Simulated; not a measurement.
# F2Yb, r2SCAN: a self-consistent calculation at fixed positions

Program: an electronic-structure code (development build), plane waves with its own PAW datasets. The cell is a known structure type with other elements put in, at an estimated volume. It was generated, and needn't be a real material.

## Input

Lengths are in Å, energies in eV and positions fractional. Keys for the starting density, mixing and convergence are left out.

```yaml
crystal:
  lattice:
    - [2.084331, 3.610168, 0.0]
    - [-2.084331, 3.610168, 0.0]
    - [0.0, 0.0, 3.008998]
  atoms:
    - { symbol: F, position: [0.3333, 0.3334, 0.46] }
    - { symbol: F, position: [0.6667, 0.6666, 0.54] }
    - { symbol: Yb, position: [0.0, 0.0, 0.0] }
kpoints:
  mp_grid: { grid: [5, 5, 6], shift: [0.0, 0.0, 0.0] }
magnetization:
  spin_polarized: false
scf:
  occupations: { method: gaussian, width: 0.1015 }
  lower_state_search: standard
hamiltonian:
  pseudopotentials: { kind: paw }
  xc: r2scan
basis:
  ecutwfc: 500
```

## Result

- Free energy: -15429.0254 eV per cell, -5143.0085 eV per atom (its zero depends on the PAW datasets)
- Energy extrapolated to zero smearing: -15429.0187 eV per cell
- Valence electrons: 38
- k-points at the start of the run: 48
- Spin: not polarised

Electrons near each atom are the smooth valence density's integral over a sphere (radii in Å: F 0.96, Yb 1.40). The spheres may overlap, only waves up to 11 Å⁻¹ are summed, and the values aren't ionic charges.

| Atom | Electrons |
|---|---|
| F 1 | 6.69 |
| F 2 | 6.69 |
| Yb 3 | 21.88 |

Long-wave Fourier components of the smooth valence density, as its integral over the cell times exp(-iG·r), in electrons:

| h k l | d, Å | Re | Im |
|---|---|---|---|
| 1 0 0 | 3.610 | 12.1 | 0.00 |
| 1 1 0 | 3.610 | 12.1 | 0.00 |
| 0 1 0 | 3.610 | 12.1 | 0.00 |
| 0 0 1 | 3.009 | 5.74 | 0.00 |
| 1 0 1 | 2.311 | 16.3 | 0.00 |
| 1 0 -1 | 2.311 | 20.3 | 0.00 |
| 1 1 1 | 2.311 | 20.3 | 0.00 |
| 1 1 -1 | 2.311 | 16.3 | 0.00 |
| 0 1 1 | 2.311 | 16.3 | 0.00 |
| 0 1 -1 | 2.311 | 20.3 | 0.00 |
| 2 1 0 | 2.084 | 21.0 | 0.00 |
| 1 -1 0 | 2.084 | 21.0 | 0.00 |
| 1 2 0 | 2.084 | 21.0 | 0.00 |
| 2 0 0 | 1.805 | 7.16 | 0.00 |

This state isn't known to be the ground state.
